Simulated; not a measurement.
# Ni2Ti2, PBEsol: a self-consistent calculation at fixed positions

Program: an electronic-structure code (development build), plane waves with its own PAW datasets. The cell is a known structure type with other elements put in, at an estimated volume. It was generated, and needn't be a real material.

## Input

Lengths are in Å, energies in eV and positions fractional. Keys for the starting density, mixing and convergence are left out.

```yaml
crystal:
  lattice:
    - [2.950182, 0.0, 0.0]
    - [0.0, 2.950182, 0.0]
    - [0.0, 0.0, 5.900364]
  atoms:
    - { symbol: Ni, position: [0.0, 0.0, 0.0], spin: 1.32, spin_axis: [-0.75446, 0.55684, -0.34744] }
    - { symbol: Ti, position: [0.5, 0.5, 0.25] }
    - { symbol: Ni, position: [0.0, 0.0, 0.5], spin: 1.32, spin_axis: [0.57103, 0.34155, 0.74651] }
    - { symbol: Ti, position: [0.5, 0.5, 0.75] }
kpoints:
  mp_grid: { grid: [6, 6, 3], shift: [0.5, 0.5, 0.0] }
magnetization:
  noncollinear: true
  spin_orbit: false
scf:
  occupations: { method: fermi_dirac, width: 0.0609 }
hamiltonian:
  pseudopotentials: { kind: paw }
  xc: pbesol
basis:
  ecutwfc: 420
```

## Result

The moments were held by a constraint that the input above leaves out: spin_locking {"lock_directions": true}.

- Free energy: -16559.2425 eV per cell, -4139.8106 eV per atom (its zero depends on the PAW datasets)
- Energy extrapolated to zero smearing: -16559.2131 eV per cell
- Valence electrons: 60
- k-points at the start of the run: 12
- Spin: spinor wavefunctions, with every site's spin moment under 0.01 μB

Electrons near each atom are the smooth valence density's integral over a sphere (radii in Å: Ni 1.38, Ti 1.40). The spheres may overlap, only waves up to 11 Å⁻¹ are summed, and the values aren't ionic charges.

| Atom | Electrons |
|---|---|
| Ni 1 | 17.98 |
| Ti 2 | 11.32 |
| Ni 3 | 17.98 |
| Ti 4 | 11.32 |

Long-wave Fourier components of the smooth valence density, as its integral over the cell times exp(-iG·r), in electrons:

| h k l | d, Å | Re | Im |
|---|---|---|---|
| 0 0 2 | 2.950 | 12.7 | 0.00 |
| 0 1 0 | 2.950 | 12.7 | 0.00 |
| 1 0 0 | 2.950 | 12.7 | 0.00 |
| 0 1 2 | 2.086 | 31.6 | 0.00 |
| 0 1 -2 | 2.086 | 31.6 | 0.00 |
| 1 0 2 | 2.086 | 31.6 | 0.00 |
| 1 0 -2 | 2.086 | 31.6 | 0.00 |
| 1 1 0 | 2.086 | 31.6 | 0.00 |
| 1 -1 0 | 2.086 | 31.6 | 0.00 |
| 1 1 2 | 1.703 | 10.2 | 0.00 |
| 1 1 -2 | 1.703 | 10.2 | 0.00 |
| 1 -1 2 | 1.703 | 10.2 | 0.00 |
| 1 -1 -2 | 1.703 | 10.2 | 0.00 |
| 0 0 4 | 1.475 | 21.0 | 0.00 |
